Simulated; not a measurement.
# CrB, a composed functional: a self-consistent calculation at fixed positions

Program: an electronic-structure code (development build), plane waves with its own PAW datasets. The cell is a known structure type with other elements put in, then strained and with its atoms displaced. It was generated, and needn't be a real material.

## Input

Lengths are in Å, energies in eV and positions fractional. Keys for the starting density, mixing and convergence are left out.

```yaml
crystal:
  lattice:
    - [2.879833, 0.002697, 0.041076]
    - [0.002697, 2.871288, -0.032787]
    - [0.041076, -0.032787, 2.871269]
  atoms:
    - { symbol: Cr, position: [0.482835, 0.486923, 0.516532], spin: 3.0 }
    - { symbol: B, position: [0.038436, 0.971793, 0.014014] }
kpoints:
  mp_grid: { grid: [4, 4, 4], shift: [0, 0, 0] }
magnetization:
  spin_polarized: true
scf:
  occupations: { method: fermi_dirac }
hamiltonian:
  pseudopotentials: { kind: paw }
  xc: { exchange: pbe, correlation: pbe, exx: { coeff: 0.072 } }
basis:
  ecutwfc: 420
```

## Result

The hybrid ran on the mesh above. Its free energy and density were then corrected to a 6×6×6 mesh, by adding the change that a PBE run showed between the two meshes.

- Free energy: -3531.9140 eV per cell, -1765.9570 eV per atom (its zero depends on the PAW datasets)
- Valence electrons: 17
- k-points at the start of the run: 36
- Spin: collinear
- Total spin moment of the cell: about 3.0 μB

Electrons near each atom are the smooth valence density's integral over a sphere (radii in Å: Cr 1.40, B 1.15). The spheres may overlap, only waves up to 11 Å⁻¹ are summed, and the values aren't ionic charges. The spin moments are the program's own, from other spheres that don't overlap.

| Atom | Electrons | Spin moment, μB |
|---|---|---|
| Cr 1 | 13.30 | 2.45 |
| B 2 | 2.46 | -0.20 |

Long-wave Fourier components of the smooth valence density, as its integral over the cell times exp(-iG·r), in electrons:

| h k l | d, Å | Re | Im |
|---|---|---|---|
| 1 0 0 | 2.879 | -7.87 | -1.32 |
| 0 1 0 | 2.871 | -7.86 | -0.52 |
| 0 0 1 | 2.870 | -7.82 | 0.84 |
| 1 0 1 | 2.062 | 7.26 | -0.14 |
| 0 1 -1 | 2.053 | 7.10 | 1.37 |
| 1 1 0 | 2.035 | 7.03 | 1.23 |
| 1 -1 0 | 2.030 | 7.08 | -0.02 |
| 0 1 1 | 2.007 | 7.00 | -0.10 |
| 1 0 -1 | 2.004 | 6.84 | 1.31 |
| 1 -1 1 | 1.687 | -5.30 | 0.35 |
| 1 1 1 | 1.663 | -5.20 | -0.47 |
| 1 1 -1 | 1.657 | -4.97 | -1.54 |
| 1 -1 -1 | 1.630 | -5.08 | -0.69 |
| 2 0 0 | 1.440 | 4.08 | 0.87 |

This state isn't known to be the ground state.
